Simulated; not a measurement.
# P2Se7VCs, r2SCAN with spin-orbit coupling: a self-consistent calculation at fixed positions

Program: an electronic-structure code (development build), plane waves with its own PAW datasets. The cell is a known structure type with other elements put in, at an estimated volume. It was generated, and needn't be a real material.

## Input

Lengths are in Å, energies in eV and positions fractional. Keys for the starting density, mixing and convergence are left out.

```yaml
crystal:
  lattice:
    - [4.528254, 5.010826, 0.0]
    - [4.528254, -5.010826, 0.0]
    - [1.006861, 0.0, -7.013145]
  atoms:
    - { symbol: P, position: [0.9455, 0.6605, 0.5806] }
    - { symbol: P, position: [0.3395, 0.0545, 0.4194] }
    - { symbol: Se, position: [0.6826, 0.6338, 0.7743] }
    - { symbol: Se, position: [0.3662, 0.3174, 0.2257] }
    - { symbol: Se, position: [0.8561, 0.5295, 0.3352] }
    - { symbol: Se, position: [0.4705, 0.1439, 0.6648] }
    - { symbol: Se, position: [0.1842, 0.5564, 0.7199] }
    - { symbol: Se, position: [0.4436, 0.8158, 0.2801] }
    - { symbol: Se, position: [0.0068, 0.9932, 0.5] }
    - { symbol: V, position: [0.4975, 0.5025, 0.5] }
    - { symbol: Cs, position: [0.89532, 0.10468, 0.0] }
kpoints:
  mp_grid: { grid: [3, 3, 3], shift: [0.5, 0.5, 0.5] }
magnetization:
  noncollinear: true
  spin_orbit: true
scf:
  occupations: { method: fermi_dirac }
hamiltonian:
  pseudopotentials: { kind: paw_fr }
  xc: r2scan
basis:
  ecutwfc: 500
```

## Result

- Free energy: -48436.2403 eV per cell, -4403.2946 eV per atom (its zero depends on the PAW datasets)
- Energy extrapolated to zero smearing: -48436.1330 eV per cell
- Valence electrons: 144
- k-points at the start of the run: 10
- Spin: spinor wavefunctions, with every site's spin moment under 0.01 μB

Electrons near each atom are the smooth valence density's integral over a sphere (radii in Å: P 1.39, Se 1.40, V 1.40, Cs 1.40). The spheres may overlap, only waves up to 11 Å⁻¹ are summed, and the values aren't ionic charges.

| Atom | Electrons |
|---|---|
| P 1 | 5.39 |
| P 2 | 5.39 |
| Se 3 | 15.20 |
| Se 4 | 15.20 |
| Se 5 | 15.20 |
| Se 6 | 15.20 |
| Se 7 | 15.23 |
| Se 8 | 15.23 |
| Se 9 | 15.21 |
| V 10 | 12.03 |
| Cs 11 | 6.70 |

Long-wave Fourier components of the smooth valence density, as its integral over the cell times exp(-iG·r), in electrons:

| h k l | d, Å | Re | Im |
|---|---|---|---|
| 0 0 1 | 7.013 | -42.6 | 0.00 |
| 0 1 0 | 6.681 | -18.9 | 5.84 |
| 1 0 0 | 6.681 | -18.9 | -5.84 |
| 0 1 1 | 5.116 | -3.03 | -10.2 |
| 1 0 1 | 5.116 | -3.03 | 10.2 |
| 1 -1 0 | 5.011 | 18.7 | -14.5 |
| 0 1 -1 | 4.600 | 6.94 | 0.04 |
| 1 0 -1 | 4.600 | 6.94 | -0.04 |
| 1 1 0 | 4.482 | -8.34 | 0.00 |
| 1 -1 1 | 4.077 | -7.34 | 16.8 |
| 1 -1 -1 | 4.077 | -7.34 | 16.8 |
| 1 1 1 | 4.047 | -23.6 | 0.00 |
| 1 1 -1 | 3.554 | 10.4 | 0.00 |
| 0 0 2 | 3.507 | -29.3 | 0.00 |

A later search on this cell and these settings reached a state 95 meV per atom lower, so the state above isn't the ground state.
